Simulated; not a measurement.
# GeI2, PBE: a self-consistent calculation at fixed positions

Program: an electronic-structure code (development build), plane waves with its own PAW datasets. The cell matches entry 9009105 of the Crystallography Open Database, at 0.992 times its volume per atom.

## Input

Lengths are in Å, energies in eV and positions fractional. Keys for the starting density, mixing and convergence are left out.

```yaml
crystal:
  lattice:
    - [2.059393, 3.566969, 0.0]
    - [-2.059393, 3.566969, 0.0]
    - [0.0, 0.0, 6.771565]
  atoms:
    - { symbol: Ge, position: [0.0, 0.0, 0.0] }
    - { symbol: I, position: [0.33333, 0.33334, 0.25] }
    - { symbol: I, position: [0.66667, 0.66666, 0.75] }
kpoints:
  mp_grid: { grid: [5, 5, 3], shift: [0.0, 0.0, 0.0] }
magnetization:
  spin_polarized: false
scf:
  occupations: { method: cold, width: 0.0969 }
  lower_state_search: "off"
hamiltonian:
  pseudopotentials: { kind: paw }
  xc: pbe
basis:
  ecutwfc: 420
```

## Result

- Free energy: -19321.6584 eV per cell, -6440.5528 eV per atom (its zero depends on the PAW datasets)
- Energy extrapolated to zero smearing: -19321.6584 eV per cell
- Valence electrons: 48
- k-points at the start of the run: 12
- Spin: not polarised

Electrons near each atom are the smooth valence density's integral over a sphere (radii in Å: Ge 1.40, I 1.40). The spheres may overlap, only waves up to 11 Å⁻¹ are summed, and the values aren't ionic charges.

| Atom | Electrons |
|---|---|
| Ge 1 | 12.58 |
| I 2 | 15.09 |
| I 3 | 15.09 |

Long-wave Fourier components of the smooth valence density, as its integral over the cell times exp(-iG·r), in electrons:

| h k l | d, Å | Re | Im |
|---|---|---|---|
| 0 0 1 | 6.772 | 12.7 | 0.00 |
| 0 1 0 | 3.567 | -1.10 | 0.00 |
| 1 1 0 | 3.567 | -1.10 | 0.00 |
| 1 0 0 | 3.567 | -1.10 | 0.00 |
| 0 0 2 | 3.386 | -12.0 | 0.00 |
| 0 1 1 | 3.156 | -8.43 | 0.00 |
| 0 1 -1 | 3.156 | 28.1 | 0.00 |
| 1 1 1 | 3.156 | 28.1 | 0.00 |
| 1 1 -1 | 3.156 | -8.43 | 0.00 |
| 1 0 1 | 3.156 | -8.43 | 0.00 |
| 1 0 -1 | 3.156 | 28.1 | 0.00 |
| 0 1 2 | 2.456 | 16.8 | 0.00 |
| 0 1 -2 | 2.456 | 16.9 | 0.00 |
| 1 0 2 | 2.456 | 16.8 | 0.00 |

This state isn't known to be the ground state.
